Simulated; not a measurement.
# Nb8N8, a composed functional: a self-consistent calculation at fixed positions

Program: an electronic-structure code (development build), plane waves with its own PAW datasets. The cell is strained, with displaced atoms. It was generated, and needn't be a real material.

## Input

Lengths are in Å, energies in eV and positions fractional. Keys for the starting density, mixing and convergence are left out.

```yaml
crystal:
  lattice:
    - [2.992728, 5.243748, 0.0772]
    - [-4.402637, 2.571959, 0.004325]
    - [1.52889, 2.68769, 5.822248]
  atoms:
    - { symbol: Nb, position: [0.14651, 0.157759, 0.234746] }
    - { symbol: Nb, position: [0.125946, 0.696968, 0.730749] }
    - { symbol: Nb, position: [0.609706, 0.138407, 0.235164] }
    - { symbol: Nb, position: [0.38934, 0.192485, 0.781316] }
    - { symbol: Nb, position: [0.656504, 0.703262, 0.7544] }
    - { symbol: Nb, position: [0.420452, 0.663382, 0.215437] }
    - { symbol: Nb, position: [0.852314, 0.179213, 0.78817] }
    - { symbol: Nb, position: [0.971182, 0.686655, 0.216738] }
    - { symbol: "N", position: [0.005474, 0.017973, 0.031928] }
    - { symbol: "N", position: [0.025953, 0.513237, 0.477878] }
    - { symbol: "N", position: [0.458351, 0.018139, 0.007407] }
    - { symbol: "N", position: [0.244031, 0.956243, 0.49661] }
    - { symbol: "N", position: [0.485384, 0.547125, 0.523375] }
    - { symbol: "N", position: [0.231022, 0.46272, 0.016597] }
    - { symbol: "N", position: [0.770955, 0.040223, 0.500482] }
    - { symbol: "N", position: [0.770045, 0.456308, 0.992281] }
kpoints:
  mp_grid: { grid: [4, 4, 3], shift: [0.0, 0.5, 0.5] }
magnetization:
  spin_polarized: false
scf:
  occupations: { method: cold, width: 0.0103 }
  lower_state_search: "off"
hamiltonian:
  pseudopotentials: { kind: paw }
  xc:
    exchange: { pbe: { weight: 1.0, kappa: 1.217, mu: 0.1764 } }
    correlation: pbe
basis:
  ecutwfc: 420
```

## Result

- Free energy: -39280.2469 eV per cell, -2455.0154 eV per atom (its zero depends on the PAW datasets)
- Energy extrapolated to zero smearing: -39280.2469 eV per cell
- Valence electrons: 144
- k-points at the start of the run: 24
- Spin: not polarised

Electrons near each atom are the smooth valence density's integral over a sphere (radii in Å: Nb 1.40, N 1.02). The spheres may overlap, only waves up to 11 Å⁻¹ are summed, and the values aren't ionic charges.

| Atom | Electrons |
|---|---|
| Nb 1 | 12.44 |
| Nb 2 | 11.97 |
| Nb 3 | 11.75 |
| Nb 4 | 12.05 |
| Nb 5 | 11.68 |
| Nb 6 | 11.83 |
| Nb 7 | 12.06 |
| Nb 8 | 12.12 |
| N 9 | 5.09 |
| N 10 | 4.91 |
| N 11 | 5.32 |
| N 12 | 5.02 |
| N 13 | 4.79 |
| N 14 | 5.27 |
| N 15 | 4.87 |
| N 16 | 5.13 |

Long-wave Fourier components of the smooth valence density, as its integral over the cell times exp(-iG·r), in electrons:

| h k l | d, Å | Re | Im |
|---|---|---|---|
| 0 0 1 | 5.782 | 10.0 | -1.43 |
| 1 0 1 | 5.408 | -9.19 | -0.80 |
| 1 0 0 | 5.296 | 1.10 | -4.25 |
| 0 1 0 | 5.099 | 4.72 | 0.97 |
| 0 1 1 | 3.827 | 1.39 | -8.85 |
| 0 1 -1 | 3.821 | 1.13 | -4.56 |
| 1 1 1 | 3.728 | -2.96 | -1.43 |
| 1 -1 1 | 3.692 | 2.51 | -0.92 |
| 1 1 0 | 3.688 | 1.06 | 5.47 |
| 1 -1 0 | 3.658 | -4.37 | -1.30 |
| 1 0 2 | 3.287 | -2.62 | -1.37 |
| 1 0 -1 | 3.212 | 5.81 | 1.93 |
| 2 0 1 | 3.018 | -3.91 | -7.94 |
| 0 0 2 | 2.891 | -23.8 | -5.55 |

This state isn't known to be the ground state.
